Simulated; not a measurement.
# Ge2Pr2O8, r2SCAN: a self-consistent calculation at fixed positions

Program: an electronic-structure code (development build), plane waves with its own PAW datasets. The cell is disordered. It was generated, and needn't be a real material.

## Input

Lengths are in Å, energies in eV and positions fractional. Keys for the starting density, mixing and convergence are left out.

```yaml
crystal:
  lattice:
    - [5.229516, -0.223088, 0.348712]
    - [-0.326361, 5.242533, 1.083145]
    - [0.393422, 0.978625, 6.099486]
  atoms:
    - { symbol: Ge, position: [0.872554, 0.000323, 0.878534] }
    - { symbol: Ge, position: [0.908537, 0.532718, 0.617248] }
    - { symbol: Pr, position: [0.903105, 0.417122, 0.16441] }
    - { symbol: Pr, position: [0.401382, 0.910639, 0.575183] }
    - { symbol: O, position: [0.006321, 0.911864, 0.337922] }
    - { symbol: O, position: [0.210484, 0.376415, 0.802728] }
    - { symbol: O, position: [0.466798, 0.669754, 0.019126] }
    - { symbol: O, position: [0.384939, 0.286491, 0.157601] }
    - { symbol: O, position: [0.428238, 0.139414, 0.892344] }
    - { symbol: O, position: [0.565768, 0.463832, 0.864397] }
    - { symbol: O, position: [0.496383, 0.616296, 0.312749] }
    - { symbol: O, position: [0.296567, 0.89185, 0.168377] }
kpoints:
  mp_grid: { grid: [4, 4, 3], shift: [0.0, 0.0, 0.5] }
magnetization:
  spin_polarized: false
scf:
  occupations: { method: gaussian, width: 0.0174 }
  lower_state_search: standard
hamiltonian:
  pseudopotentials: { kind: paw }
  xc: r2scan
basis:
  ecutwfc: 500
```

## Result

- Free energy: -27026.7383 eV per cell, -2252.2282 eV per atom (its zero depends on the PAW datasets)
- Energy extrapolated to zero smearing: -27026.7359 eV per cell
- Valence electrons: 102
- k-points at the start of the run: 26
- Spin: not polarised

Electrons near each atom are the smooth valence density's integral over a sphere (radii in Å: Ge 1.40, Pr 1.40, O 0.95). The spheres may overlap, only waves up to 11 Å⁻¹ are summed, and the values aren't ionic charges.

| Atom | Electrons |
|---|---|
| Ge 1 | 12.62 |
| Ge 2 | 12.95 |
| Pr 3 | 10.26 |
| Pr 4 | 10.26 |
| O 5 | 5.52 |
| O 6 | 5.53 |
| O 7 | 5.45 |
| O 8 | 5.47 |
| O 9 | 5.44 |
| O 10 | 5.54 |
| O 11 | 5.44 |
| O 12 | 5.37 |

Long-wave Fourier components of the smooth valence density, as its integral over the cell times exp(-iG·r), in electrons:

| h k l | d, Å | Re | Im |
|---|---|---|---|
| 0 0 1 | 5.721 | 11.9 | 5.70 |
| 1 0 0 | 5.154 | -0.81 | -0.56 |
| 0 1 0 | 4.974 | -4.72 | 2.82 |
| 0 1 1 | 4.696 | 6.69 | -10.3 |
| 1 0 1 | 4.186 | -13.3 | 4.17 |
| 1 -1 0 | 3.863 | -0.39 | -4.67 |
| 1 0 -1 | 3.550 | -0.56 | -3.83 |
| 1 1 1 | 3.474 | 1.12 | -1.11 |
| 1 -1 -1 | 3.469 | 16.5 | 8.25 |
| 1 1 0 | 3.350 | -1.05 | -8.93 |
| 0 1 -1 | 3.217 | -0.76 | -10.4 |
| 0 1 2 | 2.996 | 8.38 | 21.5 |
| 1 -1 1 | 2.987 | 9.69 | 7.85 |
| 0 0 2 | 2.860 | -5.93 | 0.61 |

This state isn't known to be the ground state.
